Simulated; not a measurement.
# CH4, PBE: a self-consistent calculation at fixed positions

Program: an electronic-structure code (development build), plane waves with its own PAW datasets. The system is an isolated atom, molecule or cluster in a periodic box.

## Input

Lengths are in Å, energies in eV and positions fractional. Keys for the starting density, mixing and convergence are left out.

```yaml
crystal:
  lattice:
    - [11.701669, 0.0, 0.0]
    - [0.0, 11.560054, 0.0]
    - [0.0, 0.0, 11.713706]
  atoms:
    - { symbol: C, position: [0.488080127, 0.522275784, 0.515753464] }
    - { symbol: H, position: [0.482938334, 0.555556643, 0.42797839] }
    - { symbol: H, position: [0.428418605, 0.566333084, 0.57202161] }
    - { symbol: H, position: [0.571581395, 0.524551564, 0.545199291] }
    - { symbol: H, position: [0.45605216, 0.433666916, 0.508146962] }
kpoints:
  mp_grid: { grid: [1, 1, 1], shift: [0.0, 0.0, 0.0] }
magnetization:
  spin_polarized: false
scf:
  occupations: { method: fermi_dirac }
  lower_state_search: "off"
hamiltonian:
  pseudopotentials: { kind: paw }
  xc: pbe
basis:
  ecutwfc: 420
```

## Result

- Free energy: -315.6140 eV per cell, -63.1228 eV per atom (its zero depends on the PAW datasets)
- Energy extrapolated to zero smearing: -315.6140 eV per cell
- Valence electrons: 8
- k-points at the start of the run: 1
- Spin: not polarised

Electrons near each atom are the smooth valence density's integral over a sphere (radii in Å: C 1.06, H 0.66). The spheres may overlap, only waves up to 11 Å⁻¹ are summed, and the values aren't ionic charges.

| Atom | Electrons |
|---|---|
| C 1 | 4.65 |
| H 2 | 0.86 |
| H 3 | 0.87 |
| H 4 | 0.94 |
| H 5 | 0.87 |

Long-wave Fourier components of the smooth valence density, as its integral over the cell times exp(-iG·r), in electrons:

| h k l | d, Å | Re | Im |
|---|---|---|---|
| 0 0 1 | 11.714 | -7.50 | 0.70 |
| 1 0 0 | 11.702 | -7.51 | -0.66 |
| 0 1 0 | 11.560 | -7.47 | 1.02 |
| 1 0 1 | 8.279 | 7.11 | -0.02 |
| 1 0 -1 | 8.279 | 6.99 | 1.22 |
| 0 1 1 | 8.228 | 6.91 | -1.58 |
| 0 1 -1 | 8.228 | 7.10 | -0.26 |
| 1 1 0 | 8.224 | 7.09 | -0.37 |
| 1 -1 0 | 8.224 | 6.94 | 1.53 |
| 1 1 1 | 6.731 | -6.62 | 0.94 |
| 1 1 -1 | 6.731 | -6.68 | -0.29 |
| 1 -1 1 | 6.731 | -6.66 | -0.83 |
| 1 -1 -1 | 6.731 | -6.41 | -1.94 |
| 0 0 2 | 5.857 | 6.19 | -1.25 |

This state isn't known to be the ground state.
